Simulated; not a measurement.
# Pb2CoTeO6, r2SCAN: a self-consistent calculation at fixed positions

Program: an electronic-structure code (development build), plane waves with its own PAW datasets. The cell is strained, with displaced atoms. It was generated, and needn't be a real material.

## Input

Lengths are in Å, energies in eV and positions fractional. Keys for the starting density, mixing and convergence are left out.

```yaml
crystal:
  lattice:
    - [-2.877205, 2.867979, 4.034467]
    - [2.838026, -2.879034, 4.014575]
    - [2.881764, 2.883593, -4.042287]
  atoms:
    - { symbol: Pb, position: [0.242954, 0.743489, 0.480363] }
    - { symbol: Pb, position: [0.754977, 0.249618, 0.513911] }
    - { symbol: Co, position: [0.995371, 0.001188, 0.002968], spin: 3.0 }
    - { symbol: Te, position: [0.514151, 0.499302, 0.00777] }
    - { symbol: O, position: [0.262041, 0.258463, 0.515441] }
    - { symbol: O, position: [0.265788, 0.750667, 0.006793] }
    - { symbol: O, position: [0.741178, 0.726519, 0.482569] }
    - { symbol: O, position: [0.733384, 0.256692, 0.985647] }
    - { symbol: O, position: [0.257192, 0.260375, 0.005243] }
    - { symbol: O, position: [0.742808, 0.734185, 0.993291] }
kpoints:
  mp_grid: { grid: [4, 4, 5], shift: [0.5, 0.5, 0.0] }
magnetization:
  spin_polarized: true
scf:
  occupations: { method: cold, width: 0.0115 }
hamiltonian:
  pseudopotentials: { kind: paw }
  xc: r2scan
total_charge: -1
basis:
  ecutwfc: 500
```

## Result

- Free energy: -39362.7324 eV per cell, -3936.2732 eV per atom (its zero depends on the PAW datasets)
- Energy extrapolated to zero smearing: -39362.7324 eV per cell
- Valence electrons: 98
- k-points at the start of the run: 40
- Spin: collinear
- Total spin moment of the cell: about 2.3 μB

Electrons near each atom are the smooth valence density's integral over a sphere (radii in Å: Pb 1.40, Co 1.39, Te 1.40, O 0.95). The spheres may overlap, only waves up to 11 Å⁻¹ are summed, and the values aren't ionic charges. The spin moments are the program's own, from other spheres that don't overlap.

| Atom | Electrons | Spin moment, μB |
|---|---|---|
| Pb 1 | 11.79 | 0.00 |
| Pb 2 | 11.79 | 0.00 |
| Co 3 | 16.58 | 2.30 |
| Te 4 | 15.28 | -0.04 |
| O 5 | 5.74 | -0.01 |
| O 6 | 5.72 | -0.03 |
| O 7 | 5.78 | -0.01 |
| O 8 | 5.82 | -0.01 |
| O 9 | 5.75 | -0.01 |
| O 10 | 5.79 | 0.00 |

Long-wave Fourier components of the smooth valence density, as its integral over the cell times exp(-iG·r), in electrons:

| h k l | d, Å | Re | Im |
|---|---|---|---|
| 0 1 -1 | 4.686 | -0.67 | -0.41 |
| 1 0 -1 | 4.684 | 3.01 | 1.15 |
| 1 0 0 | 4.673 | 1.05 | 1.44 |
| 0 1 0 | 4.641 | -0.03 | -0.23 |
| 0 0 1 | 4.059 | 17.0 | -0.92 |
| 1 -1 0 | 4.052 | 16.8 | -1.28 |
| 1 1 -1 | 4.024 | 16.8 | -0.30 |
| 1 -1 1 | 2.876 | 26.5 | -1.07 |
| 1 1 -2 | 2.870 | 26.2 | -0.15 |
| 2 0 -1 | 2.863 | 26.4 | -0.28 |
| 1 -1 -1 | 2.860 | 26.3 | 0.17 |
| 0 2 -1 | 2.849 | 26.3 | 2.03 |
| 1 1 0 | 2.845 | 26.4 | -0.73 |
| 0 1 -2 | 2.454 | 5.41 | -0.36 |

This state isn't known to be the ground state.
